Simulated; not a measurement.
# Au3Y3Sn3, a composed functional: a self-consistent calculation at fixed positions

Program: an electronic-structure code (development build), plane waves with its own PAW datasets. The cell is a known structure type with other elements put in, then strained and with its atoms displaced. It was generated, and needn't be a real material.

## Input

Lengths are in Å, energies in eV and positions fractional. Keys for the starting density, mixing and convergence are left out.

```yaml
crystal:
  lattice:
    - [3.940165, 6.757948, 0.001406]
    - [-3.952012, 6.764788, -0.006142]
    - [0.003835, -0.001389, 4.006855]
  atoms:
    - { symbol: Au, position: [0.315181, 0.326045, 0.980342] }
    - { symbol: Au, position: [0.627788, 0.693105, 0.024467] }
    - { symbol: "Y", position: [0.572087, 0.441201, 0.484614] }
    - { symbol: "Y", position: [0.427872, 0.008778, 0.462605] }
    - { symbol: "Y", position: [0.969832, 0.610973, 0.47603] }
    - { symbol: Au, position: [0.003915, 0.98245, 0.507249] }
    - { symbol: Sn, position: [0.241335, 0.765006, 0.97622] }
    - { symbol: Sn, position: [0.734013, 0.985997, 0.031258] }
    - { symbol: Sn, position: [0.022496, 0.234136, 0.031589] }
kpoints:
  mp_grid: { grid: [3, 3, 5], shift: [0.0, 0.5, 0.0] }
magnetization:
  spin_polarized: false
scf:
  occupations: { method: fermi_dirac }
  lower_state_search: "off"
hamiltonian:
  pseudopotentials: { kind: paw }
  xc:
    exchange: { pbe: { weight: 1.0, kappa: 1.131, mu: 0.1036 } }
    correlation: lyp
basis:
  ecutwfc: 420
```

## Result

- Free energy: -67921.6999 eV per cell, -7546.8555 eV per atom (its zero depends on the PAW datasets)
- Energy extrapolated to zero smearing: -67921.6264 eV per cell
- Valence electrons: 132
- k-points at the start of the run: 23
- Spin: not polarised

Electrons near each atom are the smooth valence density's integral over a sphere (radii in Å: Au 1.40, Y 1.40, Sn 1.40). The spheres may overlap, only waves up to 11 Å⁻¹ are summed, and the values aren't ionic charges.

| Atom | Electrons |
|---|---|
| Au 1 | 17.92 |
| Au 2 | 18.02 |
| Y 3 | 8.78 |
| Y 4 | 8.94 |
| Y 5 | 8.82 |
| Au 6 | 18.01 |
| Sn 7 | 12.39 |
| Sn 8 | 12.39 |
| Sn 9 | 12.31 |

Long-wave Fourier components of the smooth valence density, as the integral over the cell of the density times exp(-iG·r), in electrons:

| h k l | d, Å | Re | Im |
|---|---|---|---|
| 0 1 0 | 6.821 | 11.4 | 5.90 |
| 1 0 0 | 6.811 | 2.52 | -3.88 |
| 1 1 0 | 6.761 | 0.95 | -1.26 |
| 0 0 1 | 4.007 | 23.3 | -5.60 |
| 1 -1 0 | 3.946 | 28.2 | 9.41 |
| 1 2 0 | 3.917 | 20.2 | 12.8 |
| 2 1 0 | 3.911 | 22.4 | -2.67 |
| 0 1 -1 | 3.458 | -9.14 | 0.05 |
| 1 0 1 | 3.455 | -8.29 | -4.08 |
| 0 1 1 | 3.452 | -7.96 | -2.83 |
| 1 0 -1 | 3.452 | -19.6 | -5.57 |
| 1 1 -1 | 3.448 | -11.8 | -7.12 |
| 1 1 1 | 3.446 | -18.4 | 0.41 |
| 0 2 0 | 3.411 | -2.16 | 3.88 |

This state isn't known to be the ground state.
